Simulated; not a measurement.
# Se4I4As4, PBE: a self-consistent calculation at fixed positions

Program: an electronic-structure code (development build), plane waves with its own PAW datasets. The cell is strained, with displaced atoms. It was generated, and needn't be a real material.

## Input

Lengths are in Å, energies in eV and positions fractional. Keys for the starting density, mixing and convergence are left out.

```yaml
crystal:
  lattice:
    - [8.952765, -0.012351, 0.05952]
    - [-0.005853, 4.26423, -0.008906]
    - [-0.602558, -0.019812, 9.979843]
  atoms:
    - { symbol: Se, position: [0.107748, 0.063157, 0.170327] }
    - { symbol: Se, position: [0.385945, 0.544819, 0.290162] }
    - { symbol: Se, position: [0.900334, 0.978555, 0.844868] }
    - { symbol: Se, position: [0.605135, 0.487347, 0.680656] }
    - { symbol: I, position: [0.293146, 0.407705, 0.898351] }
    - { symbol: I, position: [0.21554, 0.998133, 0.579522] }
    - { symbol: I, position: [0.731544, 0.469578, 0.103927] }
    - { symbol: I, position: [0.804867, 0.992826, 0.445239] }
    - { symbol: As, position: [0.341408, 0.111306, 0.127426] }
    - { symbol: As, position: [0.135975, 0.65661, 0.368315] }
    - { symbol: As, position: [0.627134, 0.801563, 0.851168] }
    - { symbol: As, position: [0.879907, 0.382721, 0.643681] }
kpoints:
  mp_grid: { grid: [2, 4, 2], shift: [0.5, 0.5, 0.0] }
magnetization:
  spin_polarized: false
scf:
  occupations: { method: fermi_dirac }
  lower_state_search: "off"
hamiltonian:
  pseudopotentials: { kind: paw }
  xc: pbe
basis:
  ecutwfc: 420
```

## Result

- Free energy: -71352.7426 eV per cell, -5946.0619 eV per atom (its zero depends on the PAW datasets)
- Energy extrapolated to zero smearing: -71352.7397 eV per cell
- Valence electrons: 192
- k-points at the start of the run: 8
- Spin: not polarised

Electrons near each atom are the smooth valence density's integral over a sphere (radii in Å: Se 1.40, I 1.40, As 1.40). The spheres may overlap, only waves up to 11 Å⁻¹ are summed, and the values aren't ionic charges.

| Atom | Electrons |
|---|---|
| Se 1 | 15.12 |
| Se 2 | 14.97 |
| Se 3 | 14.81 |
| Se 4 | 15.11 |
| I 5 | 15.08 |
| I 6 | 15.05 |
| I 7 | 15.02 |
| I 8 | 15.07 |
| As 9 | 14.12 |
| As 10 | 13.80 |
| As 11 | 13.97 |
| As 12 | 13.72 |

Long-wave Fourier components of the smooth valence density, as its integral over the cell times exp(-iG·r), in electrons:

| h k l | d, Å | Re | Im |
|---|---|---|---|
| 0 0 1 | 9.984 | 2.11 | 2.26 |
| 1 0 0 | 8.940 | 5.41 | -4.00 |
| 1 0 -1 | 6.845 | 18.4 | 0.47 |
| 1 0 1 | 6.489 | -48.7 | -4.63 |
| 0 0 2 | 4.992 | -15.5 | -5.88 |
| 2 0 0 | 4.470 | -40.1 | 5.55 |
| 1 0 -2 | 4.462 | 8.28 | 2.14 |
| 0 1 0 | 4.264 | -0.72 | -3.84 |
| 1 0 2 | 4.262 | 10.2 | 3.66 |
| 2 0 -1 | 4.164 | -1.81 | -1.88 |
| 2 0 1 | 4.000 | 1.04 | 9.70 |
| 0 1 -1 | 3.927 | -1.72 | -8.20 |
| 0 1 1 | 3.916 | -1.10 | -12.0 |
| 1 -1 0 | 3.853 | 37.9 | -3.14 |

This state isn't known to be the ground state.
